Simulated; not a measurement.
# Te5SeCr2Ge2, r2SCAN: a self-consistent calculation at fixed positions

Program: an electronic-structure code (development build), plane waves with its own PAW datasets. The cell is a crystal's, with a point defect. It was generated, and needn't be a real material.

## Input

Lengths are in Å, energies in eV and positions fractional. Keys for the starting density, mixing and convergence are left out.

```yaml
crystal:
  lattice:
    - [6.802216, -0.098191, -0.01643]
    - [-3.486144, 6.00635, 0.037428]
    - [-3.445897, 2.068606, 6.873977]
  atoms:
    - { symbol: Te, position: [0.926425, 0.71433, 0.756183] }
    - { symbol: Te, position: [0.276104, 0.45426, 0.743519] }
    - { symbol: Te, position: [0.555124, 0.091108, 0.745168] }
    - { symbol: Te, position: [0.09503, 0.27895, 0.253031] }
    - { symbol: Te, position: [0.720311, 0.555141, 0.249018] }
    - { symbol: Se, position: [0.449637, 0.916081, 0.249182] }
    - { symbol: Cr, position: [0.320778, 0.670675, 0.982302] }
    - { symbol: Cr, position: [0.682561, 0.331266, 0.013512] }
    - { symbol: Ge, position: [0.054281, 0.949244, 0.168068] }
    - { symbol: Ge, position: [0.947446, 0.058143, 0.826454] }
kpoints:
  mp_grid: { grid: [3, 3, 3], shift: [0.0, 0.0, 0.0] }
magnetization:
  spin_polarized: false
scf:
  occupations: { method: fermi_dirac, width: 0.0493 }
  lower_state_search: "off"
hamiltonian:
  pseudopotentials: { kind: paw }
  xc: r2scan
basis:
  ecutwfc: 500
```

## Result

- Free energy: -55821.6888 eV per cell, -5582.1689 eV per atom (its zero depends on the PAW datasets)
- Energy extrapolated to zero smearing: -55821.6441 eV per cell
- Valence electrons: 152
- k-points at the start of the run: 14
- Spin: not polarised

Electrons near each atom are the smooth valence density's integral over a sphere (radii in Å: Te 1.40, Se 1.40, Cr 1.40, Ge 1.40). The spheres may overlap, only waves up to 11 Å⁻¹ are summed, and the values aren't ionic charges.

| Atom | Electrons |
|---|---|
| Te 1 | 14.16 |
| Te 2 | 14.14 |
| Te 3 | 14.15 |
| Te 4 | 14.16 |
| Te 5 | 14.14 |
| Se 6 | 14.89 |
| Cr 7 | 13.09 |
| Cr 8 | 12.99 |
| Ge 9 | 13.10 |
| Ge 10 | 13.15 |

Long-wave Fourier components of the smooth valence density, as its integral over the cell times exp(-iG·r), in electrons:

| h k l | d, Å | Re | Im |
|---|---|---|---|
| 0 0 1 | 6.856 | 37.0 | -0.02 |
| 1 -1 -1 | 5.756 | 2.73 | 1.52 |
| 0 1 0 | 5.705 | 3.87 | 0.03 |
| 1 0 0 | 5.614 | 5.22 | -1.47 |
| 0 1 1 | 5.175 | 1.11 | -0.82 |
| 1 -1 0 | 5.149 | -1.03 | 0.16 |
| 1 0 -1 | 5.072 | 2.52 | -1.42 |
| 1 -1 -2 | 3.916 | -2.48 | -0.30 |
| 0 1 -1 | 3.873 | -2.31 | 2.99 |
| 1 0 1 | 3.859 | 0.27 | 2.96 |
| 1 -2 -1 | 3.472 | 8.70 | -1.33 |
| 0 0 2 | 3.428 | -54.9 | -0.30 |
| 2 -1 -1 | 3.400 | 11.4 | 2.06 |
| 0 1 2 | 3.400 | -13.6 | -1.01 |

This state isn't known to be the ground state.
